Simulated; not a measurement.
# Sn2As2Ca2, PBE: a self-consistent calculation at fixed positions

Program: an electronic-structure code (development build), plane waves with its own PAW datasets. The cell is a known structure type with other elements put in, at an estimated volume. It was generated, and needn't be a real material.

## Input

Lengths are in Å, energies in eV and positions fractional. Keys for the starting density, mixing and convergence are left out.

```yaml
crystal:
  lattice:
    - [2.031819, 3.519212, 0.0]
    - [-2.031819, 3.519212, 0.0]
    - [0.0, 0.0, 11.908535]
  atoms:
    - { symbol: Sn, position: [0.0, 0.0, 0.35787] }
    - { symbol: Sn, position: [0.0, 0.0, 0.85787] }
    - { symbol: As, position: [0.33333, 0.33334, 0.4737] }
    - { symbol: As, position: [0.66667, 0.66666, 0.9737] }
    - { symbol: Ca, position: [0.66667, 0.66666, 0.6437] }
    - { symbol: Ca, position: [0.33333, 0.33334, 0.1437] }
kpoints:
  mp_grid: { grid: [5, 5, 2], shift: [0.0, 0.0, 0.0] }
magnetization:
  spin_polarized: false
scf:
  occupations: { method: fermi_dirac }
  lower_state_search: "off"
hamiltonian:
  pseudopotentials: { kind: paw }
  xc: pbe
basis:
  ecutwfc: 420
```

## Result

- Free energy: -25397.1112 eV per cell, -4232.8519 eV per atom (its zero depends on the PAW datasets)
- Energy extrapolated to zero smearing: -25397.0334 eV per cell
- Valence electrons: 78
- k-points at the start of the run: 10
- Spin: not polarised

Electrons near each atom are the smooth valence density's integral over a sphere (radii in Å: Sn 1.40, As 1.40, Ca 1.40). The spheres may overlap, only waves up to 11 Å⁻¹ are summed, and the values aren't ionic charges.

| Atom | Electrons |
|---|---|
| Sn 1 | 12.22 |
| Sn 2 | 12.22 |
| As 3 | 14.11 |
| As 4 | 14.11 |
| Ca 5 | 8.38 |
| Ca 6 | 8.38 |

Long-wave Fourier components of the smooth valence density, as its integral over the cell times exp(-iG·r), in electrons:

| h k l | d, Å | Re | Im |
|---|---|---|---|
| 0 0 2 | 5.954 | 16.4 | 15.9 |
| 1 1 0 | 3.519 | 1.02 | 0.00 |
| 0 1 0 | 3.519 | 1.02 | 0.00 |
| 1 0 0 | 3.519 | 1.02 | 0.00 |
| 1 1 1 | 3.375 | 11.3 | -12.0 |
| 1 1 -1 | 3.375 | -11.3 | -12.0 |
| 0 1 1 | 3.375 | -11.3 | 12.0 |
| 0 1 -1 | 3.375 | 11.3 | 12.0 |
| 1 0 1 | 3.375 | -11.3 | 12.0 |
| 1 0 -1 | 3.375 | 11.3 | 12.0 |
| 1 1 2 | 3.030 | -11.9 | 18.2 |
| 1 1 -2 | 3.030 | -11.9 | -18.2 |
| 0 1 2 | 3.030 | -11.9 | 18.2 |
| 0 1 -2 | 3.030 | -11.9 | -18.2 |

This state isn't known to be the ground state.
